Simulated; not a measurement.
# Ti2Ge2Nd2, PBE +U: a self-consistent calculation at fixed positions

Program: an electronic-structure code (development build), plane waves with its own PAW datasets. The cell matches entry 1526896 of the Crystallography Open Database, at 0.975 times its volume per atom.

## Input

Lengths are in Å, energies in eV and positions fractional. Keys for the starting density, mixing and convergence are left out.

```yaml
crystal:
  lattice:
    - [4.07516924, 0.0, 0.0]
    - [0.0, 4.07516924, 0.0]
    - [0.0, 0.0, 7.76959275]
  atoms:
    - { symbol: Ti, position: [0.75, 0.25, 0.0], spin: 1.0 }
    - { symbol: Ti, position: [0.25, 0.75, 0.0], spin: 1.0 }
    - { symbol: Ge, position: [0.25, 0.25, 0.225] }
    - { symbol: Ge, position: [0.75, 0.75, 0.775] }
    - { symbol: Nd, position: [0.25, 0.25, 0.652], spin: 3.0 }
    - { symbol: Nd, position: [0.75, 0.75, 0.348], spin: 3.0 }
kpoints:
  mp_grid: { grid: [5, 5, 3], shift: [0.5, 0.5, 0.0] }
magnetization:
  spin_polarized: true
scf:
  occupations: { method: fermi_dirac }
hamiltonian:
  pseudopotentials: { kind: paw }
  xc: pbe
  hubbard:
    projectors: all-electron-ortho-atomic
    sites:
      - { species: Nd, l: f, u_eff: 2.19 }
      - { species: Ti, l: d, u_eff: 6.54 }
basis:
  ecutwfc: 420
```

## Result

- Free energy: -28244.2555 eV per cell, -4707.3759 eV per atom (its zero depends on the PAW datasets)
- Energy extrapolated to zero smearing: -28244.2052 eV per cell
- Valence electrons: 80
- k-points at the start of the run: 38 (the crystal's symmetry wasn't imposed)
- Spin: collinear
- Total spin moment of the cell: about 11.8 μB

Electrons near each atom are the smooth valence density's integral over a sphere (radii in Å: Ti 1.40, Ge 1.40, Nd 1.40). The spheres may overlap, only waves up to 11 Å⁻¹ are summed, and the values aren't ionic charges. The spin moments are the program's own, from other spheres that don't overlap.

| Atom | Electrons | Spin moment, μB |
|---|---|---|
| Ti 1 | 10.90 | 1.58 |
| Ti 2 | 10.90 | 1.58 |
| Ge 3 | 13.25 | -0.12 |
| Ge 4 | 13.25 | -0.12 |
| Nd 5 | 11.59 | 3.39 |
| Nd 6 | 11.59 | 3.39 |

Long-wave Fourier components of the smooth valence density, as its integral over the cell times exp(-iG·r), in electrons:

| h k l | d, Å | Re | Im |
|---|---|---|---|
| 0 0 1 | 7.770 | 11.8 | 0.00 |
| 0 0 2 | 3.885 | -9.72 | 0.00 |
| 0 1 1 | 3.609 | -8.17 | 0.00 |
| 0 1 -1 | 3.609 | 8.17 | 0.00 |
| 1 0 1 | 3.609 | -8.17 | 0.00 |
| 1 0 -1 | 3.609 | 8.20 | 0.00 |
| 1 1 0 | 2.882 | -17.2 | 0.00 |
| 1 -1 0 | 2.882 | 17.2 | 0.00 |
| 0 1 2 | 2.812 | -17.1 | 0.00 |
| 0 1 -2 | 2.812 | 17.1 | 0.00 |
| 1 0 2 | 2.812 | -17.1 | 0.00 |
| 1 0 -2 | 2.812 | 17.2 | 0.00 |
| 1 1 1 | 2.702 | 17.1 | 0.00 |
| 1 1 -1 | 2.702 | 17.1 | 0.01 |

A later search on this cell and these settings reached a lower state, so the state above isn't the ground state. An open f shell has many self-consistent states, and a run often ends in a higher one.
